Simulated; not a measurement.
# K4O6Pb4, r2SCAN: a self-consistent calculation at fixed positions

Program: an electronic-structure code (development build), plane waves with its own PAW datasets. The cell is a slab in vacuum. It was generated, and needn't be a real material.

## Input

Lengths are in Å, energies in eV and positions fractional. Keys for the starting density, mixing and convergence are left out.

```yaml
crystal:
  lattice:
    - [7.271195, 0.0, 0.0]
    - [-2.42201, -6.856333, 0.0]
    - [0.0, 0.0, 18.683248]
  atoms:
    - { symbol: K, position: [0.318041, 0.325776, 0.219524] }
    - { symbol: K, position: [0.596039, 0.093325, 0.028286] }
    - { symbol: K, position: [0.839094, 0.785375, 0.185235] }
    - { symbol: K, position: [0.019059, 0.575824, 0.041634] }
    - { symbol: O, position: [0.702626, 0.439213, 0.287654] }
    - { symbol: O, position: [0.134957, 0.969232, 0.257953] }
    - { symbol: O, position: [0.844474, 0.89055, 0.054588] }
    - { symbol: O, position: [0.085682, 0.500786, 0.177665] }
    - { symbol: O, position: [0.50304, 0.726803, 0.290437] }
    - { symbol: O, position: [0.648479, 0.388562, 0.128201] }
    - { symbol: Pb, position: [0.077922, 0.092909, 0.048933] }
    - { symbol: Pb, position: [0.308317, 0.800202, 0.194769] }
    - { symbol: Pb, position: [0.844906, 0.355695, 0.200415] }
    - { symbol: Pb, position: [0.573893, 0.541337, 0.039774] }
kpoints:
  mp_grid: { grid: [3, 3, 1], shift: [0.5, 0.5, 0.0] }
magnetization:
  spin_polarized: false
scf:
  occupations: { method: cold, width: 0.0164 }
  lower_state_search: "off"
hamiltonian:
  pseudopotentials: { kind: paw }
  xc: r2scan
basis:
  ecutwfc: 500
```

## Result

- Free energy: -57253.0276 eV per cell, -4089.5020 eV per atom (its zero depends on the PAW datasets)
- Energy extrapolated to zero smearing: -57253.0272 eV per cell
- Valence electrons: 128
- k-points at the start of the run: 5
- Spin: not polarised

Electrons near each atom are the smooth valence density's integral over a sphere (radii in Å: K 1.40, O 0.95, Pb 1.40). The spheres may overlap, only waves up to 11 Å⁻¹ are summed, and the values aren't ionic charges.

| Atom | Electrons |
|---|---|
| K 1 | 7.87 |
| K 2 | 7.85 |
| K 3 | 7.91 |
| K 4 | 7.87 |
| O 5 | 5.39 |
| O 6 | 5.42 |
| O 7 | 5.74 |
| O 8 | 5.87 |
| O 9 | 5.29 |
| O 10 | 5.68 |
| Pb 11 | 12.37 |
| Pb 12 | 11.89 |
| Pb 13 | 12.73 |
| Pb 14 | 11.98 |

Long-wave Fourier components of the smooth valence density, as its integral over the cell times exp(-iG·r), in electrons:

| h k l | d, Å | Re | Im |
|---|---|---|---|
| 0 0 1 | 18.683 | 66.3 | -83.5 |
| 0 0 2 | 9.342 | -12.6 | -53.4 |
| 0 1 0 | 6.856 | -13.8 | 3.08 |
| 1 0 0 | 6.856 | 5.45 | 9.22 |
| 0 1 1 | 6.437 | 0.76 | 11.3 |
| 0 1 -1 | 6.437 | -7.24 | -14.5 |
| 1 0 1 | 6.436 | 8.45 | 5.03 |
| 1 0 -1 | 6.436 | 5.28 | 12.8 |
| 0 0 3 | 6.228 | -1.32 | 1.52 |
| 1 -1 0 | 5.936 | 3.71 | -12.3 |
| 1 -1 1 | 5.658 | -1.74 | -1.26 |
| 1 -1 -1 | 5.658 | 16.1 | -9.60 |
| 0 1 2 | 5.527 | 9.04 | 1.98 |
| 0 1 -2 | 5.527 | 10.6 | -11.1 |

This state isn't known to be the ground state.
